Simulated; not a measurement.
# Ti2Ca2Si2O10, a composed functional: a self-consistent calculation at fixed positions

Program: an electronic-structure code (development build), plane waves with its own PAW datasets. The cell matches entry 9001844 of the Crystallography Open Database, at 0.977 times its volume per atom.

## Input

Lengths are in Å, energies in eV and positions fractional. Keys for the starting density, mixing and convergence are left out.

```yaml
crystal:
  lattice:
    - [-6.9743438, 0.0, 0.0]
    - [-1.30403756, -4.3180298, 2.97332511]
    - [-1.30403756, 4.3180298, 2.97332511]
  atoms:
    - { symbol: Ti, position: [0.5, 0.5, 0.5] }
    - { symbol: Ti, position: [0.0, 0.5, 0.5] }
    - { symbol: Ca, position: [0.75, 0.83078, 0.16922] }
    - { symbol: Ca, position: [0.25, 0.16922, 0.83078] }
    - { symbol: Si, position: [0.25, 0.8176, 0.1824] }
    - { symbol: Si, position: [0.75, 0.1824, 0.8176] }
    - { symbol: O, position: [0.25, 0.4295, 0.5705] }
    - { symbol: O, position: [0.75, 0.5705, 0.4295] }
    - { symbol: O, position: [0.0888, 0.1183, 0.2509] }
    - { symbol: O, position: [0.4112, 0.7491, 0.8817] }
    - { symbol: O, position: [0.9112, 0.8817, 0.7491] }
    - { symbol: O, position: [0.5888, 0.2509, 0.1183] }
    - { symbol: O, position: [0.6183, 0.1864, 0.6078] }
    - { symbol: O, position: [0.8817, 0.3922, 0.8136] }
    - { symbol: O, position: [0.3817, 0.8136, 0.3922] }
    - { symbol: O, position: [0.1183, 0.6078, 0.1864] }
kpoints:
  mp_grid: { grid: [3, 4, 4], shift: [0.5, 0.0, 0.0] }
magnetization:
  spin_polarized: false
scf:
  occupations: { method: fermi_dirac, width: 0.0609 }
  lower_state_search: "off"
hamiltonian:
  pseudopotentials: { kind: paw }
  xc:
    exchange: { pbe: { weight: 1.0, kappa: 1.182, mu: 0.246 } }
    correlation: lyp
basis:
  ecutwfc: 420
```

## Result

- Free energy: -15705.5550 eV per cell, -981.5972 eV per atom (its zero depends on the PAW datasets)
- Energy extrapolated to zero smearing: -15705.5550 eV per cell
- Valence electrons: 112
- k-points at the start of the run: 17
- Spin: not polarised

Electrons near each atom are the smooth valence density's integral over a sphere (radii in Å: Ti 1.40, Ca 1.40, Si 1.40, O 0.95). The spheres may overlap, only waves up to 11 Å⁻¹ are summed, and the values aren't ionic charges.

| Atom | Electrons |
|---|---|
| Ti 1 | 12.16 |
| Ti 2 | 12.16 |
| Ca 3 | 8.57 |
| Ca 4 | 8.57 |
| Si 5 | 7.40 |
| Si 6 | 7.40 |
| O 7 | 5.84 |
| O 8 | 5.84 |
| O 9 | 5.90 |
| O 10 | 5.90 |
| O 11 | 5.90 |
| O 12 | 5.90 |
| O 13 | 5.91 |
| O 14 | 5.91 |
| O 15 | 5.91 |
| O 16 | 5.91 |

Long-wave Fourier components of the smooth valence density, as its integral over the cell times exp(-iG·r), in electrons:

| h k l | d, Å | Re | Im |
|---|---|---|---|
| 0 0 1 | 4.898 | -15.8 | 0.00 |
| 0 1 0 | 4.898 | -15.8 | 0.00 |
| 1 0 1 | 4.711 | 3.14 | 0.00 |
| 1 1 0 | 4.711 | -3.14 | 0.00 |
| 0 1 -1 | 4.318 | 10.1 | 0.00 |
| 1 1 -1 | 3.577 | 0.42 | 0.00 |
| 1 -1 1 | 3.577 | -0.42 | 0.00 |
| 1 0 -1 | 3.384 | 1.46 | 0.00 |
| 1 -1 0 | 3.384 | -1.46 | 0.00 |
| 2 0 1 | 3.204 | -27.4 | 0.00 |
| 2 1 0 | 3.204 | -27.4 | 0.00 |
| 2 0 0 | 3.193 | 1.21 | 0.00 |
| 0 1 1 | 2.973 | 28.9 | 0.00 |
| 2 1 1 | 2.811 | -7.06 | 0.00 |

This state isn't known to be the ground state.
